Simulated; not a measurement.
# Fe12Pd4, a composed functional: a self-consistent calculation at fixed positions

Program: an electronic-structure code (development build), plane waves with its own PAW datasets. The cell is a slab in vacuum. It was generated, and needn't be a real material.

## Input

Lengths are in Å, energies in eV and positions fractional. Keys for the starting density, mixing and convergence are left out.

```yaml
crystal:
  lattice:
    - [3.80545, 0.0, 0.0]
    - [0.004597, 5.419185, 0.0]
    - [0.0, 0.0, 26.93129903]
  atoms:
    - { symbol: Fe, position: [0.948438, 0.60682, 0.31960622] }
    - { symbol: Fe, position: [0.003429, 0.111986, 0.42434147] }
    - { symbol: Fe, position: [0.933229, 0.636144, 0.52672407] }
    - { symbol: Fe, position: [0.987764, 0.143554, 0.6250281] }
    - { symbol: Fe, position: [0.505988, 0.331952, 0.36670745] }
    - { symbol: Fe, position: [0.49538, 0.898955, 0.47312181] }
    - { symbol: Fe, position: [0.508056, 0.43484, 0.57162253] }
    - { symbol: Fe, position: [0.556172, 0.907398, 0.6843821] }
    - { symbol: Fe, position: [0.545254, 0.863464, 0.36999927] }
    - { symbol: Fe, position: [0.496594, 0.386727, 0.47626291] }
    - { symbol: Fe, position: [0.532105, 0.913827, 0.5777089] }
    - { symbol: Fe, position: [0.59441, 0.405981, 0.67927068] }
    - { symbol: Pd, position: [0.011265, 0.14178, 0.3156179] }
    - { symbol: Pd, position: [0.047862, 0.611361, 0.41979542] }
    - { symbol: Pd, position: [0.009398, 0.146608, 0.52965742] }
    - { symbol: Pd, position: [0.036621, 0.6555, 0.62394161] }
kpoints:
  mp_grid: { grid: [5, 4, 1], shift: [0.0, 0.0, 0.0] }
magnetization:
  spin_polarized: false
scf:
  occupations: { method: methfessel_paxton, width: 0.1175 }
  lower_state_search: "off"
hamiltonian:
  pseudopotentials: { kind: paw }
  xc: { exchange: r2scan, correlation: pbesol }
efield:
  axis: 3
  dipole_correction: true
basis:
  ecutwfc: 500
```

## Result

- Free energy: -81824.9315 eV per cell, -5114.0582 eV per atom (its zero depends on the PAW datasets)
- Energy extrapolated to zero smearing: -81824.9347 eV per cell
- Valence electrons: 264
- k-points at the start of the run: 11
- Spin: not polarised

Electrons near each atom are the smooth valence density's integral over a sphere (radii in Å: Fe 1.40, Pd 1.40). The spheres may overlap, only waves up to 11 Å⁻¹ are summed, and the values aren't ionic charges.

| Atom | Electrons |
|---|---|
| Fe 1 | 15.25 |
| Fe 2 | 15.44 |
| Fe 3 | 15.63 |
| Fe 4 | 15.49 |
| Fe 5 | 15.47 |
| Fe 6 | 15.45 |
| Fe 7 | 15.63 |
| Fe 8 | 15.10 |
| Fe 9 | 15.42 |
| Fe 10 | 15.49 |
| Fe 11 | 15.59 |
| Fe 12 | 15.16 |
| Pd 13 | 17.19 |
| Pd 14 | 17.31 |
| Pd 15 | 17.41 |
| Pd 16 | 17.35 |

Long-wave Fourier components of the smooth valence density, as the integral over the cell of the density times exp(-iG·r), in electrons:

| h k l | d, Å | Re | Im |
|---|---|---|---|
| 0 0 1 | 26.931 | -196 | -2.06 |
| 0 0 2 | 13.466 | 53.2 | -0.17 |
| 0 0 3 | 8.977 | 43.9 | 5.62 |
| 0 0 4 | 6.733 | -42.0 | -9.14 |
| 0 1 0 | 5.419 | 0.01 | -3.35 |
| 0 0 5 | 5.386 | -8.15 | 7.45 |
| 0 1 1 | 5.313 | -4.97 | 2.02 |
| 0 1 -1 | 5.313 | 5.90 | 0.98 |
| 0 1 2 | 5.027 | 3.55 | 1.77 |
| 0 1 -2 | 5.027 | -5.51 | 0.91 |
| 0 1 3 | 4.639 | 1.62 | -3.13 |
| 0 1 -3 | 4.639 | -0.42 | 1.79 |
| 0 0 6 | 4.489 | 28.7 | -2.40 |
| 0 1 4 | 4.222 | -4.76 | -0.11 |

This state isn't known to be the ground state. Spin polarisation was switched off, and a magnetic state may lie much lower.
